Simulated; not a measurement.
# LaNi9Mg2, r2SCAN: a self-consistent calculation at fixed positions

Program: an electronic-structure code (development build), plane waves with its own PAW datasets. The cell is disordered. It was generated, and needn't be a real material.

## Input

Lengths are in Å, energies in eV and positions fractional. Keys for the starting density, mixing and convergence are left out.

```yaml
crystal:
  lattice:
    - [6.03463, -0.260588, -1.296701]
    - [-0.116364, 4.730857, 0.300193]
    - [0.196299, 0.506544, 6.219382]
  atoms:
    - { symbol: La, position: [0.520087, 0.446971, 0.328746] }
    - { symbol: Ni, position: [0.291847, 0.750805, 0.940551] }
    - { symbol: Ni, position: [0.930372, 0.427571, 0.609866] }
    - { symbol: Ni, position: [0.097078, 0.9102, 0.593939] }
    - { symbol: Ni, position: [0.618987, 0.180853, 0.983773] }
    - { symbol: Ni, position: [0.997816, 0.07419, 0.922024] }
    - { symbol: Ni, position: [0.070601, 0.30156, 0.316077] }
    - { symbol: Ni, position: [0.288951, 0.334966, 0.776425] }
    - { symbol: Ni, position: [0.783569, 0.958478, 0.322461] }
    - { symbol: Ni, position: [0.144627, 0.796482, 0.25342] }
    - { symbol: Mg, position: [0.649795, 0.960479, 0.664472] }
    - { symbol: Mg, position: [0.906988, 0.561291, 0.96635] }
kpoints:
  mp_grid: { grid: [3, 4, 3], shift: [0.5, 0.5, 0.0] }
magnetization:
  spin_polarized: false
scf:
  occupations: { method: methfessel_paxton, width: 0.0548 }
  lower_state_search: "off"
hamiltonian:
  pseudopotentials: { kind: paw }
  xc: r2scan
basis:
  ecutwfc: 500
```

## Result

- Free energy: -62721.3936 eV per cell, -5226.7828 eV per atom (its zero depends on the PAW datasets)
- Energy extrapolated to zero smearing: -62721.3925 eV per cell
- Valence electrons: 193
- k-points at the start of the run: 18
- Spin: not polarised

Electrons near each atom are the smooth valence density's integral over a sphere (radii in Å: La 1.40, Ni 1.38, Mg 1.40). The spheres may overlap, only waves up to 11 Å⁻¹ are summed, and the values aren't ionic charges.

| Atom | Electrons |
|---|---|
| La 1 | 8.32 |
| Ni 2 | 17.70 |
| Ni 3 | 17.80 |
| Ni 4 | 17.80 |
| Ni 5 | 17.71 |
| Ni 6 | 17.92 |
| Ni 7 | 17.86 |
| Ni 8 | 17.68 |
| Ni 9 | 17.81 |
| Ni 10 | 17.85 |
| Mg 11 | 9.19 |
| Mg 12 | 9.47 |

Long-wave Fourier components of the smooth valence density, as its integral over the cell times exp(-iG·r), in electrons:

| h k l | d, Å | Re | Im |
|---|---|---|---|
| 0 0 1 | 6.086 | 8.77 | 7.31 |
| 1 0 0 | 6.066 | 47.8 | -14.0 |
| 1 0 -1 | 4.724 | -28.4 | -1.59 |
| 0 1 0 | 4.686 | 20.7 | -10.7 |
| 0 1 1 | 3.974 | 16.5 | -8.05 |
| 1 0 1 | 3.967 | -9.37 | -12.0 |
| 1 -1 0 | 3.811 | -12.4 | 10.2 |
| 1 1 0 | 3.614 | 21.5 | 15.9 |
| 1 -1 -1 | 3.597 | -20.5 | -5.15 |
| 0 1 -1 | 3.497 | -8.83 | 2.84 |
| 1 1 -1 | 3.109 | 13.3 | 18.2 |
| 1 1 1 | 3.105 | 25.1 | -1.13 |
| 0 0 2 | 3.043 | -4.49 | 23.5 |
| 2 0 0 | 3.033 | 1.52 | -21.8 |

This state isn't known to be the ground state.
